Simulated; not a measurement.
# Ge2YbRu2, a composed functional: a self-consistent calculation at fixed positions

Program: an electronic-structure code (development build), plane waves with its own PAW datasets. The cell is a known structure type with other elements put in, then strained and with its atoms displaced. It was generated, and needn't be a real material.

## Input

Lengths are in Å, energies in eV and positions fractional. Keys for the starting density, mixing and convergence are left out.

```yaml
crystal:
  lattice:
    - [0.00057, 4.141592, 0.00028]
    - [4.141579, 0.00057, -0.000242]
    - [2.071374, 2.070734, -5.135183]
  atoms:
    - { symbol: Ge, position: [0.367259, 0.331778, 0.257757] }
    - { symbol: Ge, position: [0.660436, 0.64, 0.724132] }
    - { symbol: Yb, position: [0.975573, 0.970893, 0.024897], spin: 1.0 }
    - { symbol: Ru, position: [0.70252, 0.154939, 0.523867], spin: 2.0 }
    - { symbol: Ru, position: [0.226788, 0.767541, 0.528783], spin: 2.0 }
kpoints:
  mp_grid: { grid: [3, 3, 2], shift: [0, 0, 0] }
magnetization:
  spin_polarized: true
scf:
  occupations: { method: fermi_dirac }
hamiltonian:
  pseudopotentials: { kind: paw }
  xc: { exchange: pbe, correlation: pbe, exx: { coeff: 0.117 } }
basis:
  ecutwfc: 420
```

## Result

The hybrid ran on the mesh above. Its free energy and density were then corrected to a 5×5×4 mesh, by adding the change that a PBE run showed between the two meshes.

- Free energy: -34142.5515 eV per cell, -6828.5103 eV per atom (its zero depends on the PAW datasets)
- Valence electrons: 84
- k-points at the start of the run: 10
- Spin: collinear, with every site's spin moment under 0.01 μB

Electrons near each atom are the smooth valence density's integral over a sphere (radii in Å: Ge 1.40, Yb 1.40, Ru 1.40). The spheres may overlap, only waves up to 11 Å⁻¹ are summed, and the values aren't ionic charges.

| Atom | Electrons |
|---|---|
| Ge 1 | 13.44 |
| Ge 2 | 14.24 |
| Yb 3 | 22.09 |
| Ru 4 | 15.78 |
| Ru 5 | 15.65 |

Long-wave Fourier components of the smooth valence density, as its integral over the cell times exp(-iG·r), in electrons:

| h k l | d, Å | Re | Im |
|---|---|---|---|
| 0 0 1 | 5.135 | -8.60 | 1.06 |
| 1 0 0 | 3.841 | 3.52 | 3.61 |
| 0 1 1 | 3.841 | -6.26 | -2.57 |
| 0 1 0 | 3.841 | 13.9 | 4.26 |
| 1 0 1 | 3.841 | 4.86 | 0.55 |
| 1 1 1 | 2.929 | 18.3 | -1.13 |
| 1 -1 0 | 2.928 | 16.8 | -3.41 |
| 1 0 -1 | 2.639 | 30.6 | 2.81 |
| 0 1 2 | 2.639 | 34.2 | 0.09 |
| 0 1 -1 | 2.639 | 24.8 | 3.27 |
| 1 0 2 | 2.639 | 26.8 | -1.85 |
| 0 0 2 | 2.568 | 12.4 | -11.9 |
| 1 1 0 | 2.544 | 21.6 | 11.5 |
| 1 1 2 | 2.544 | 31.1 | 2.58 |

This state isn't known to be the ground state.
